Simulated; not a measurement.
# F4Ge, HSE06 with spin-orbit coupling: a self-consistent calculation at fixed positions

Program: an electronic-structure code (development build), plane waves with its own PAW datasets. The cell is strained, with displaced atoms. It was generated, and needn't be a real material.

## Input

Lengths are in Å, energies in eV and positions fractional. Keys for the starting density, mixing and convergence are left out.

```yaml
crystal:
  lattice:
    - [-2.783273, 2.778941, 2.875844]
    - [2.739667, -2.79441, 2.847707]
    - [2.754039, 2.765177, -2.891313]
  atoms:
    - { symbol: F, position: [0.35277, 0.334178, 0.324489] }
    - { symbol: F, position: [0.649616, 0.984702, 0.965412] }
    - { symbol: F, position: [0.012629, 0.063343, 0.686271] }
    - { symbol: F, position: [0.957887, 0.648076, 0.992199] }
    - { symbol: Ge, position: [0.984109, 0.008169, 0.995408] }
kpoints:
  mp_grid: { grid: [3, 3, 3], shift: [0, 0, 0] }
magnetization:
  noncollinear: true
  spin_orbit: true
scf:
  occupations: { method: fermi_dirac }
hamiltonian:
  pseudopotentials: { kind: paw_fr }
  xc: hse06
basis:
  ecutwfc: 420
```

## Result

The hybrid ran on the mesh above. Its free energy and density were then corrected to a 5×5×5 mesh, by adding the change that a PBE run showed between the two meshes.

- Free energy: -7527.8829 eV per cell, -1505.5766 eV per atom (its zero depends on the PAW datasets)
- Valence electrons: 42
- k-points at the start of the run: 14
- Spin: spinor wavefunctions, with every site's spin moment under 0.01 μB

Electrons near each atom are the smooth valence density's integral over a sphere (radii in Å: F 0.96, Ge 1.40). The spheres may overlap, only waves up to 11 Å⁻¹ are summed, and the values aren't ionic charges.

| Atom | Electrons |
|---|---|
| F 1 | 6.84 |
| F 2 | 6.93 |
| F 3 | 6.83 |
| F 4 | 6.79 |
| Ge 5 | 16.69 |

Long-wave Fourier components of the smooth valence density, as its integral over the cell times exp(-iG·r), in electrons:

| h k l | d, Å | Re | Im |
|---|---|---|---|
| 1 0 -1 | 3.994 | 17.4 | 1.13 |
| 0 1 -1 | 3.993 | 14.9 | -1.15 |
| 1 0 0 | 3.971 | 15.2 | 2.21 |
| 0 1 0 | 3.932 | 15.5 | -2.71 |
| 1 -1 0 | 3.923 | 17.0 | 2.34 |
| 0 0 1 | 3.881 | 17.4 | 2.10 |
| 1 1 -1 | 2.861 | -5.03 | 0.86 |
| 1 -1 1 | 2.772 | -2.65 | 0.08 |
| 1 -1 -1 | 2.747 | 3.08 | 1.01 |
| 1 1 -2 | 2.320 | 6.66 | 11.0 |
| 2 0 -1 | 2.320 | 3.97 | -7.66 |
| 0 2 -1 | 2.304 | 4.28 | -11.2 |
| 1 1 0 | 2.287 | 3.74 | 8.89 |
| 2 -1 0 | 2.281 | 6.80 | -9.00 |

This state isn't known to be the ground state.
